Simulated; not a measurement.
# Sr2IBr, PBE: a self-consistent calculation at fixed positions

Program: an electronic-structure code (development build), plane waves with its own PAW datasets. The cell is a known structure type with other elements put in, at an estimated volume. It was generated, and needn't be a real material.

## Input

Lengths are in Å, energies in eV and positions fractional. Keys for the starting density, mixing and convergence are left out.

```yaml
crystal:
  lattice:
    - [4.392925, 0.0, 0.0]
    - [-2.196462, 3.804386, 0.0]
    - [0.0, -2.536254, 8.131815]
  atoms:
    - { symbol: Sr, position: [0.2277, 0.4554, 0.6831] }
    - { symbol: Sr, position: [0.7723, 0.5446, 0.3169] }
    - { symbol: I, position: [0.5, 0.0, 0.5] }
    - { symbol: Br, position: [0.0, 0.0, 0.0] }
kpoints:
  mp_grid: { grid: [5, 5, 3], shift: [0.0, 0.0, 0.0] }
magnetization:
  spin_polarized: false
scf:
  occupations: { method: gaussian, width: 0.203 }
  lower_state_search: "off"
hamiltonian:
  pseudopotentials: { kind: paw }
  xc: pbe
basis:
  ecutwfc: 420
```

## Result

- Free energy: -17388.0315 eV per cell, -4347.0079 eV per atom (its zero depends on the PAW datasets)
- Energy extrapolated to zero smearing: -17388.0241 eV per cell
- Valence electrons: 44
- k-points at the start of the run: 24
- Spin: not polarised

Electrons near each atom are the smooth valence density's integral over a sphere (radii in Å: Sr 1.40, I 1.40, Br 1.40). The spheres may overlap, only waves up to 11 Å⁻¹ are summed, and the values aren't ionic charges.

| Atom | Electrons |
|---|---|
| Sr 1 | 8.20 |
| Sr 2 | 8.20 |
| I 3 | 15.37 |
| Br 4 | 6.03 |

Long-wave Fourier components of the smooth valence density, as its integral over the cell times exp(-iG·r), in electrons:

| h k l | d, Å | Re | Im |
|---|---|---|---|
| 0 0 1 | 8.132 | -16.6 | 0.00 |
| 0 0 2 | 4.066 | 8.82 | 0.00 |
| 0 1 -1 | 3.759 | -6.14 | 0.00 |
| 1 0 0 | 3.759 | -6.14 | 0.00 |
| 1 -1 0 | 3.759 | -6.14 | 0.00 |
| 0 1 0 | 3.632 | 4.70 | 0.00 |
| 1 0 -1 | 3.632 | 4.70 | 0.00 |
| 1 -1 1 | 3.632 | 4.70 | 0.00 |
| 0 1 -2 | 3.228 | 22.4 | 0.00 |
| 1 0 1 | 3.228 | 22.4 | 0.00 |
| 1 -1 -1 | 3.228 | 22.4 | 0.00 |
| 0 1 1 | 3.000 | -1.33 | 0.00 |
| 1 -1 2 | 3.000 | -1.33 | 0.00 |
| 1 0 -2 | 3.000 | -1.33 | 0.00 |

This state isn't known to be the ground state.
